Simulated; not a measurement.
# NaSbAu, PBE: a self-consistent calculation at fixed positions

Program: an electronic-structure code (development build), plane waves with its own PAW datasets. The cell is disordered. It was generated, and needn't be a real material.

## Input

Lengths are in Å, energies in eV and positions fractional. Keys for the starting density, mixing and convergence are left out.

```yaml
crystal:
  lattice:
    - [3.939674, -0.620047, 0.589775]
    - [-0.632208, 4.064459, 0.402045]
    - [0.319009, 0.81637, 4.203792]
  atoms:
    - { symbol: Na, position: [0.559467, 0.821505, 0.85212] }
    - { symbol: Sb, position: [0.272157, 0.333115, 0.544278] }
    - { symbol: Au, position: [0.850548, 0.314198, 0.148165] }
kpoints:
  mp_grid: { grid: [5, 5, 5], shift: [0.5, 0.0, 0.0] }
magnetization:
  spin_polarized: false
scf:
  occupations: { method: fermi_dirac }
  lower_state_search: "off"
hamiltonian:
  pseudopotentials: { kind: paw }
  xc: pbe
basis:
  ecutwfc: 420
```

## Result

- Free energy: -21119.7252 eV per cell, -7039.9084 eV per atom (its zero depends on the PAW datasets)
- Energy extrapolated to zero smearing: -21119.6984 eV per cell
- Valence electrons: 43
- k-points at the start of the run: 63
- Spin: not polarised

Electrons near each atom are the smooth valence density's integral over a sphere (radii in Å: Na 1.40, Sb 1.40, Au 1.40). The spheres may overlap, only waves up to 11 Å⁻¹ are summed, and the values aren't ionic charges.

| Atom | Electrons |
|---|---|
| Na 1 | 8.63 |
| Sb 2 | 13.24 |
| Au 3 | 17.97 |

Long-wave Fourier components of the smooth valence density, as its integral over the cell times exp(-iG·r), in electrons:

| h k l | d, Å | Re | Im |
|---|---|---|---|
| 0 0 1 | 3.961 | 2.53 | -2.59 |
| 0 1 0 | 3.717 | -7.40 | -15.0 |
| 1 0 0 | 3.701 | -0.03 | 3.41 |
| 0 1 1 | 3.346 | -8.71 | 9.86 |
| 1 -1 0 | 3.269 | -3.96 | 13.2 |
| 1 0 1 | 3.200 | 10.4 | 5.03 |
| 1 -1 -1 | 2.585 | -9.10 | -7.19 |
| 1 -1 1 | 2.462 | -16.2 | 11.2 |
| 1 1 1 | 2.390 | 1.27 | -20.1 |
| 1 0 -1 | 2.385 | -5.26 | 21.5 |
| 0 1 -1 | 2.338 | 11.9 | 0.16 |
| 1 1 0 | 2.252 | -5.14 | -7.08 |
| 0 1 2 | 2.068 | -16.4 | 2.77 |
| 1 0 2 | 2.001 | 0.01 | -15.4 |

This state isn't known to be the ground state.
